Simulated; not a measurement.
# CuLi2O2, a composed functional: a self-consistent calculation at fixed positions

Program: an electronic-structure code (development build), plane waves with its own PAW datasets. The cell is a known structure type with other elements put in, at an estimated volume. It was generated, and needn't be a real material.

## Input

Lengths are in Å, energies in eV and positions fractional. Keys for the starting density, mixing and convergence are left out.

```yaml
crystal:
  lattice:
    - [0.0, 2.807001, 0.0]
    - [3.780714, 0.0, 0.0]
    - [1.890357, 1.4035, -4.558472]
  atoms:
    - { symbol: Cu, position: [0.0, 0.5, 0.0], spin: 1.0 }
    - { symbol: Li, position: [0.293, 0.793, 0.414] }
    - { symbol: Li, position: [0.707, 0.207, 0.586] }
    - { symbol: O, position: [0.356, 0.356, 0.288] }
    - { symbol: O, position: [0.644, 0.644, 0.712] }
kpoints:
  mp_grid: { grid: [4, 3, 2], shift: [0, 0, 0] }
magnetization:
  spin_polarized: true
scf:
  occupations: { method: gaussian, width: 0.0144 }
hamiltonian:
  pseudopotentials: { kind: paw }
  xc:
    exchange: pbe
    correlation: pbe
    exx: { coeff: 0.247, omega: 0.265 }
basis:
  ecutwfc: 420
```

## Result

The hybrid ran on the mesh above. Its free energy and density were then corrected to a 7×5×4 mesh, by adding the change that a PBE run showed between the two meshes.

- Free energy: -8170.3886 eV per cell, -1634.0777 eV per atom (its zero depends on the PAW datasets)
- Valence electrons: 37
- k-points at the start of the run: 14
- Spin: collinear
- Total spin moment of the cell: about 1.0 μB

Electrons near each atom are the smooth valence density's integral over a sphere (radii in Å: Cu 1.40, Li 1.40, O 0.95). The spheres may overlap, only waves up to 11 Å⁻¹ are summed, and the values aren't ionic charges. The spin moments are the program's own, from other spheres that don't overlap.

| Atom | Electrons | Spin moment, μB |
|---|---|---|
| Cu 1 | 19.22 | 0.70 |
| Li 2 | 3.80 | 0.00 |
| Li 3 | 3.80 | 0.00 |
| O 4 | 5.77 | 0.16 |
| O 5 | 5.77 | 0.16 |

Long-wave Fourier components of the smooth valence density, as its integral over the cell times exp(-iG·r), in electrons:

| h k l | d, Å | Re | Im |
|---|---|---|---|
| 0 0 1 | 4.559 | 9.97 | 0.00 |
| 0 1 0 | 3.492 | -20.4 | 0.00 |
| 0 1 1 | 3.492 | -20.4 | 0.00 |
| 1 0 1 | 2.683 | 7.54 | 0.00 |
| 1 0 0 | 2.683 | 7.54 | 0.00 |
| 0 1 2 | 2.369 | -8.34 | 0.00 |
| 0 1 -1 | 2.369 | -8.34 | 0.00 |
| 0 0 2 | 2.279 | 7.73 | 0.00 |
| 1 1 1 | 2.254 | -8.58 | 0.00 |
| 1 -1 0 | 2.254 | -8.57 | 0.00 |
| 1 0 2 | 2.062 | 19.7 | 0.00 |
| 1 0 -1 | 2.062 | 19.7 | 0.00 |
| 1 1 0 | 2.020 | -10.4 | 0.00 |
| 1 1 2 | 2.020 | -10.4 | 0.00 |

This state isn't known to be the ground state.
